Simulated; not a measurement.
# ScH2, a composed functional: a self-consistent calculation at fixed positions

Program: an electronic-structure code (development build), plane waves with its own PAW datasets. The cell is strained, with displaced atoms. It was generated, and needn't be a real material.

## Input

Lengths are in Å, energies in eV and positions fractional. Keys for the starting density, mixing and convergence are left out.

```yaml
crystal:
  lattice:
    - [-0.043554, 2.44161, 2.51633]
    - [2.402241, 0.022282, 2.450494]
    - [2.381186, 2.354719, 0.043337]
  atoms:
    - { symbol: Sc, position: [0.985365, 0.005277, 0.9907] }
    - { symbol: H, position: [0.293832, 0.239513, 0.122647] }
    - { symbol: H, position: [0.669368, 0.69175, 0.818337] }
kpoints:
  mp_grid: { grid: [4, 4, 4], shift: [0, 0, 0] }
magnetization:
  spin_polarized: false
scf:
  occupations: { method: fermi_dirac, width: 0.0414 }
hamiltonian:
  pseudopotentials: { kind: paw }
  xc:
    exchange: pbe
    correlation: pbe
    exx: { coeff: 0.122, omega: 0.249 }
basis:
  ecutwfc: 420
```

## Result

The hybrid ran on the mesh above. Its free energy and density were then corrected to a 6×6×7 mesh, by adding the change that a PBE run showed between the two meshes.

- Free energy: -2169.3073 eV per cell, -723.1024 eV per atom (its zero depends on the PAW datasets)
- Valence electrons: 13
- k-points at the start of the run: 36
- Spin: not polarised

Electrons near each atom are the smooth valence density's integral over a sphere (radii in Å: Sc 1.40, H 0.66). The spheres may overlap, only waves up to 11 Å⁻¹ are summed, and the values aren't ionic charges.

| Atom | Electrons |
|---|---|
| Sc 1 | 9.61 |
| H 2 | 0.70 |
| H 3 | 0.70 |

Long-wave Fourier components of the smooth valence density, as its integral over the cell times exp(-iG·r), in electrons:

| h k l | d, Å | Re | Im |
|---|---|---|---|
| 1 0 0 | 2.870 | 5.45 | 0.49 |
| 1 1 1 | 2.801 | 5.76 | 0.64 |
| 0 1 0 | 2.769 | 5.61 | -0.24 |
| 0 0 1 | 2.735 | 6.55 | 0.48 |
| 1 1 0 | 2.460 | 4.21 | -0.07 |
| 0 1 1 | 2.413 | 4.13 | -0.32 |
| 1 0 1 | 2.385 | 3.90 | 0.41 |
| 2 1 1 | 1.752 | 3.84 | 1.14 |
| 1 0 -1 | 1.730 | 3.70 | 0.08 |
| 1 -1 0 | 1.719 | 3.91 | 0.32 |
| 1 2 1 | 1.715 | 3.72 | 0.78 |
| 0 1 -1 | 1.675 | 3.59 | -0.26 |
| 1 1 2 | 1.674 | 3.46 | 0.90 |
| 2 1 0 | 1.503 | 2.76 | 0.55 |

This state isn't known to be the ground state.
